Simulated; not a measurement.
# SrHGeGa, PBE: a self-consistent calculation at fixed positions

Program: an electronic-structure code (development build), plane waves with its own PAW datasets. The cell matches entry 4124013 of the Crystallography Open Database, at 0.994 times its volume per atom.

## Input

Lengths are in Å, energies in eV and positions fractional. Keys for the starting density, mixing and convergence are left out.

```yaml
crystal:
  lattice:
    - [4.213979, 0.0, 0.0]
    - [-2.106989, 3.649417, 0.0]
    - [0.0, 0.0, 4.959542]
  atoms:
    - { symbol: Sr, position: [0.0, 0.0, 0.0] }
    - { symbol: H, position: [0.6667, 0.3333, 0.9056] }
    - { symbol: Ge, position: [0.3333, 0.6667, 0.4402] }
    - { symbol: Ga, position: [0.6667, 0.3333, 0.5585] }
kpoints:
  mp_grid: { grid: [5, 5, 4], shift: [0.0, 0.0, 0.0] }
magnetization:
  spin_polarized: false
scf:
  occupations: { method: fermi_dirac }
  lower_state_search: "off"
hamiltonian:
  pseudopotentials: { kind: paw }
  xc: pbe
basis:
  ecutwfc: 420
```

## Result

- Free energy: -11639.9711 eV per cell, -2909.9928 eV per atom (its zero depends on the PAW datasets)
- Energy extrapolated to zero smearing: -11639.9695 eV per cell
- Valence electrons: 38
- k-points at the start of the run: 33
- Spin: not polarised

Electrons near each atom are the smooth valence density's integral over a sphere (radii in Å: Sr 1.40, H 0.66, Ge 1.40, Ga 1.40). The spheres may overlap, only waves up to 11 Å⁻¹ are summed, and the values aren't ionic charges.

| Atom | Electrons |
|---|---|
| Sr 1 | 8.03 |
| H 2 | 0.69 |
| Ge 3 | 13.10 |
| Ga 4 | 12.27 |

Long-wave Fourier components of the smooth valence density, as its integral over the cell times exp(-iG·r), in electrons:

| h k l | d, Å | Re | Im |
|---|---|---|---|
| 0 0 1 | 4.960 | -13.7 | 0.07 |
| 1 0 0 | 3.649 | -5.18 | 0.00 |
| 0 1 0 | 3.649 | -5.18 | 0.00 |
| 1 -1 0 | 3.649 | -5.19 | 0.00 |
| 0 1 1 | 2.939 | 19.1 | -1.00 |
| 0 1 -1 | 2.939 | 6.63 | -0.93 |
| 1 0 1 | 2.939 | 6.63 | 0.93 |
| 1 0 -1 | 2.939 | 19.1 | 1.00 |
| 1 -1 1 | 2.939 | 19.1 | -1.00 |
| 1 -1 -1 | 2.939 | 6.64 | -0.93 |
| 0 0 2 | 2.480 | 16.0 | 0.95 |
| 1 1 0 | 2.107 | 17.9 | 0.00 |
| 2 -1 0 | 2.107 | 17.9 | 0.00 |
| 1 -2 0 | 2.107 | 17.9 | 0.00 |

This state isn't known to be the ground state.
